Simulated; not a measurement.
# Pt2Si2Er, PBE with spin-orbit coupling: a self-consistent calculation at fixed positions

Program: an electronic-structure code (development build), plane waves with its own PAW datasets. The cell is a known structure type with other elements put in, at an estimated volume. It was generated, and needn't be a real material.

## Input

Lengths are in Å, energies in eV and positions fractional. Keys for the starting density, mixing and convergence are left out.

```yaml
crystal:
  lattice:
    - [0.0, 4.11399775, 0.0]
    - [4.11399775, 0.0, 0.0]
    - [2.05699888, 2.05699888, -4.94481113]
  atoms:
    - { symbol: Pt, position: [0.75, 0.25, 0.5] }
    - { symbol: Pt, position: [0.25, 0.75, 0.5] }
    - { symbol: Si, position: [0.375, 0.375, 0.25] }
    - { symbol: Si, position: [0.625, 0.625, 0.75] }
    - { symbol: Er, position: [0.0, 0.0, 0.0], spin: 3, spin_axis: [0.35855, 0.35855, -0.86191] }
kpoints:
  mp_grid: { grid: [5, 5, 4], shift: [0.5, 0.5, 0.0] }
magnetization:
  noncollinear: true
  spin_orbit: true
scf:
  occupations: { method: fermi_dirac }
hamiltonian:
  pseudopotentials: { kind: paw_fr }
  xc: pbe
basis:
  ecutwfc: 420
```

## Result

- Free energy: -38493.0127 eV per cell, -7698.6025 eV per atom (its zero depends on the PAW datasets)
- Energy extrapolated to zero smearing: -38492.9154 eV per cell
- Valence electrons: 66
- k-points at the start of the run: 33
- Spin: spinor wavefunctions
- Total spin moment of the cell: about (0.2, 0.2, -2.2) μB

Electrons near each atom are the smooth valence density's integral over a sphere (radii in Å: Pt 1.40, Si 1.40, Er 1.40). The spheres may overlap, only waves up to 11 Å⁻¹ are summed, and the values aren't ionic charges. The spin moments are the program's own, under a smooth weight round each atom that overlaps its neighbours', so an atom can show some of a neighbour's spin and they needn't add up to the total.

| Atom | Electrons | Spin moment (x, y, z), μB |
|---|---|---|
| Pt 1 | 17.35 | 0.00, 0.00, 0.00 |
| Pt 2 | 17.35 | 0.00, 0.00, 0.00 |
| Si 3 | 3.97 | 0.00, 0.00, 0.00 |
| Si 4 | 3.97 | 0.00, 0.00, 0.00 |
| Er 5 | 19.92 | 0.15, 0.15, -2.13 |

Long-wave Fourier components of the smooth valence density, as its integral over the cell times exp(-iG·r), in electrons:

| h k l | d, Å | Re | Im |
|---|---|---|---|
| 0 0 1 | 4.945 | -11.1 | 0.00 |
| 0 1 1 | 3.798 | 14.0 | 0.00 |
| 1 0 1 | 3.798 | 14.0 | 0.00 |
| 0 1 0 | 3.798 | 13.9 | 0.00 |
| 1 0 0 | 3.798 | 13.9 | 0.00 |
| 1 1 1 | 2.909 | -5.01 | 0.00 |
| 1 -1 0 | 2.909 | -5.01 | 0.00 |
| 0 1 2 | 2.572 | 13.8 | 0.00 |
| 1 0 2 | 2.572 | 13.8 | 0.00 |
| 0 1 -1 | 2.572 | 13.8 | 0.00 |
| 1 0 -1 | 2.572 | 13.8 | 0.00 |
| 1 1 2 | 2.507 | 30.5 | 0.00 |
| 1 -1 1 | 2.507 | 30.5 | 0.00 |
| 1 -1 -1 | 2.507 | 30.5 | 0.00 |

A later search on this cell and these settings reached a state 1.1 meV per atom lower, so the state above isn't the ground state. An open f shell has many self-consistent states, and a run often ends in a higher one.
